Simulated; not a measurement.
# C4La2B4, PBE: a self-consistent calculation at fixed positions

Program: an electronic-structure code (development build), plane waves with its own PAW datasets. The cell matches entry 2107218 of the Crystallography Open Database, at 1.032 times its volume per atom.

## Input

Lengths are in Å, energies in eV and positions fractional. Keys for the starting density, mixing and convergence are left out.

```yaml
crystal:
  lattice:
    - [3.861761, 0.0, 0.0]
    - [0.0, 3.861761, 0.0]
    - [0.0, 0.0, 8.00655]
  atoms:
    - { symbol: C, position: [0.173, 0.5, 0.25] }
    - { symbol: C, position: [0.5, 0.827, 0.75] }
    - { symbol: C, position: [0.827, 0.5, 0.25] }
    - { symbol: C, position: [0.5, 0.173, 0.75] }
    - { symbol: La, position: [0.0, 0.0, 0.0] }
    - { symbol: La, position: [0.0, 0.0, 0.5] }
    - { symbol: B, position: [0.5, 0.226, 0.25] }
    - { symbol: B, position: [0.226, 0.5, 0.75] }
    - { symbol: B, position: [0.5, 0.774, 0.25] }
    - { symbol: B, position: [0.774, 0.5, 0.75] }
kpoints:
  mp_grid: { grid: [5, 5, 3], shift: [0.0, 0.0, 0.0] }
magnetization:
  spin_polarized: false
scf:
  occupations: { method: fermi_dirac, width: 0.0855 }
  lower_state_search: "off"
hamiltonian:
  pseudopotentials: { kind: paw }
  xc: pbe
basis:
  ecutwfc: 420
```

## Result

- Free energy: -14130.2819 eV per cell, -1413.0282 eV per atom (its zero depends on the PAW datasets)
- Energy extrapolated to zero smearing: -14130.2441 eV per cell
- Valence electrons: 50
- k-points at the start of the run: 12
- Spin: not polarised

Electrons near each atom are the smooth valence density's integral over a sphere (radii in Å: C 1.06, La 1.40, B 1.15). The spheres may overlap, only waves up to 11 Å⁻¹ are summed, and the values aren't ionic charges.

| Atom | Electrons |
|---|---|
| C 1 | 4.50 |
| C 2 | 4.50 |
| C 3 | 4.50 |
| C 4 | 4.50 |
| La 5 | 8.29 |
| La 6 | 8.29 |
| B 7 | 3.39 |
| B 8 | 3.39 |
| B 9 | 3.39 |
| B 10 | 3.39 |

Long-wave Fourier components of the smooth valence density, as its integral over the cell times exp(-iG·r), in electrons:

| h k l | d, Å | Re | Im |
|---|---|---|---|
| 0 0 2 | 4.003 | -7.74 | 0.00 |
| 0 1 0 | 3.862 | 5.18 | 0.00 |
| 1 0 0 | 3.862 | 5.18 | 0.00 |
| 0 1 1 | 3.478 | 0.00 | 3.80 |
| 0 1 -1 | 3.478 | 0.00 | -3.80 |
| 1 0 1 | 3.478 | 0.00 | -3.80 |
| 1 0 -1 | 3.478 | 0.00 | 3.80 |
| 0 1 2 | 2.779 | 11.4 | 0.00 |
| 0 1 -2 | 2.779 | 11.4 | 0.00 |
| 1 0 2 | 2.779 | 11.4 | 0.00 |
| 1 0 -2 | 2.779 | 11.4 | 0.00 |
| 1 1 0 | 2.731 | 1.77 | 0.00 |
| 1 -1 0 | 2.731 | 1.77 | 0.00 |
| 1 1 2 | 2.256 | 7.89 | 0.00 |

This state isn't known to be the ground state.
